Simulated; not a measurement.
# OH2, PBE0: a self-consistent calculation at fixed positions

Program: an electronic-structure code (development build), plane waves with its own PAW datasets. The system is an isolated atom, molecule or cluster in a periodic box.

## Input

Lengths are in Å, energies in eV and positions fractional. Keys for the starting density, mixing and convergence are left out.

```yaml
crystal:
  lattice:
    - [11.951331, 0.0, 0.0]
    - [0.0, 13.052941, 0.0]
    - [0.0, 0.0, 12.421207]
  atoms:
    - { symbol: O, position: [0.493714266, 0.510643102, 0.464224442] }
    - { symbol: H, position: [0.517524223, 0.441756982, 0.492289338] }
    - { symbol: H, position: [0.482475777, 0.558243018, 0.535775558] }
kpoints:
  mp_grid: { grid: [1, 1, 1], shift: [0, 0, 0] }
magnetization:
  spin_polarized: false
scf:
  occupations: { method: fermi_dirac, width: 0.0165 }
hamiltonian:
  pseudopotentials: { kind: paw }
  xc: pbe0
basis:
  ecutwfc: 420
```

## Result

- Free energy: -598.7713 eV per cell, -199.5904 eV per atom (its zero depends on the PAW datasets)
- Valence electrons: 8
- k-points at the start of the run: 1
- Spin: not polarised

Electrons near each atom are the smooth valence density's integral over a sphere (radii in Å: O 0.95, H 0.66). The spheres may overlap, only waves up to 11 Å⁻¹ are summed, and the values aren't ionic charges.

| Atom | Electrons |
|---|---|
| O 1 | 5.83 |
| H 2 | 0.96 |
| H 3 | 0.78 |

Long-wave Fourier components of the smooth valence density, as its integral over the cell times exp(-iG·r), in electrons:

| h k l | d, Å | Re | Im |
|---|---|---|---|
| 0 1 0 | 13.053 | -7.74 | 0.44 |
| 0 0 1 | 12.421 | -7.64 | -1.32 |
| 1 0 0 | 11.951 | -7.77 | -0.26 |
| 0 1 1 | 8.998 | 7.43 | 0.89 |
| 0 1 -1 | 8.998 | 7.35 | -1.71 |
| 1 1 0 | 8.815 | 7.57 | -0.17 |
| 1 -1 0 | 8.815 | 7.47 | 0.67 |
| 1 0 1 | 8.612 | 7.38 | 1.53 |
| 1 0 -1 | 8.612 | 7.46 | -1.04 |
| 1 1 1 | 7.189 | -7.23 | -1.10 |
| 1 1 -1 | 7.189 | -7.22 | 1.42 |
| 1 -1 1 | 7.189 | -7.05 | -1.90 |
| 1 -1 -1 | 7.189 | -7.21 | 0.63 |
| 0 2 0 | 6.527 | 7.03 | -0.81 |

This state isn't known to be the ground state.
